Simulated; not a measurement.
# LiAg2In, a composed functional: a self-consistent calculation at fixed positions

Program: an electronic-structure code (development build), plane waves with its own PAW datasets. The cell is a known structure type with other elements put in, at an estimated volume, with no exact symmetry. It was generated, and needn't be a real material.

## Input

Lengths are in Å, energies in eV and positions fractional. Keys for the starting density, mixing and convergence are left out.

```yaml
crystal:
  lattice:
    - [-0.02670034, 3.34741068, 3.38610479]
    - [3.20310519, 0.0981759, 3.26122856]
    - [3.23643322, 3.25586247, 0.06484787]
  atoms:
    - { symbol: Li, position: [0.066866, 0.992493, 0.990422] }
    - { symbol: Ag, position: [0.339906, 0.186358, 0.24823] }
    - { symbol: Ag, position: [0.790772, 0.798707, 0.658273] }
    - { symbol: In, position: [0.467006, 0.573954, 0.542457] }
kpoints:
  mp_grid: { grid: [5, 5, 5], shift: [0.5, 0.5, 0.5] }
magnetization:
  spin_polarized: false
scf:
  occupations: { method: gaussian, width: 0.012 }
  lower_state_search: "off"
hamiltonian:
  pseudopotentials: { kind: paw }
  xc: { exchange: pbe, correlation: pbe }
basis:
  ecutwfc: 420
```

## Result

- Free energy: -20982.9038 eV per cell, -5245.7260 eV per atom (its zero depends on the PAW datasets)
- Energy extrapolated to zero smearing: -20982.9037 eV per cell
- Valence electrons: 54
- k-points at the start of the run: 63
- Spin: not polarised

Electrons near each atom are the smooth valence density's integral over a sphere (radii in Å: Li 1.40, Ag 1.40, In 1.40). The spheres may overlap, only waves up to 11 Å⁻¹ are summed, and the values aren't ionic charges.

| Atom | Electrons |
|---|---|
| Li 1 | 2.86 |
| Ag 2 | 18.32 |
| Ag 3 | 18.17 |
| In 4 | 11.83 |

Long-wave Fourier components of the smooth valence density, as the integral over the cell of the density times exp(-iG·r), in electrons:

| h k l | d, Å | Re | Im |
|---|---|---|---|
| 1 0 0 | 3.854 | -11.1 | -0.93 |
| 1 1 1 | 3.813 | -3.37 | 3.71 |
| 0 0 1 | 3.715 | -14.2 | 0.13 |
| 0 1 0 | 3.664 | 4.11 | 4.52 |
| 1 1 0 | 3.287 | -14.9 | 6.56 |
| 1 0 1 | 3.248 | -14.1 | 1.64 |
| 0 1 1 | 3.233 | -17.1 | -14.1 |
| 2 1 1 | 2.380 | 24.5 | -12.1 |
| 1 0 -1 | 2.326 | 21.7 | -10.9 |
| 1 1 2 | 2.295 | 23.5 | -0.34 |
| 1 -1 0 | 2.288 | 21.2 | -4.81 |
| 1 2 1 | 2.284 | 23.5 | -5.52 |
| 0 1 -1 | 2.246 | 22.0 | -4.88 |
| 2 1 0 | 2.019 | -4.29 | -0.29 |

This state isn't known to be the ground state.
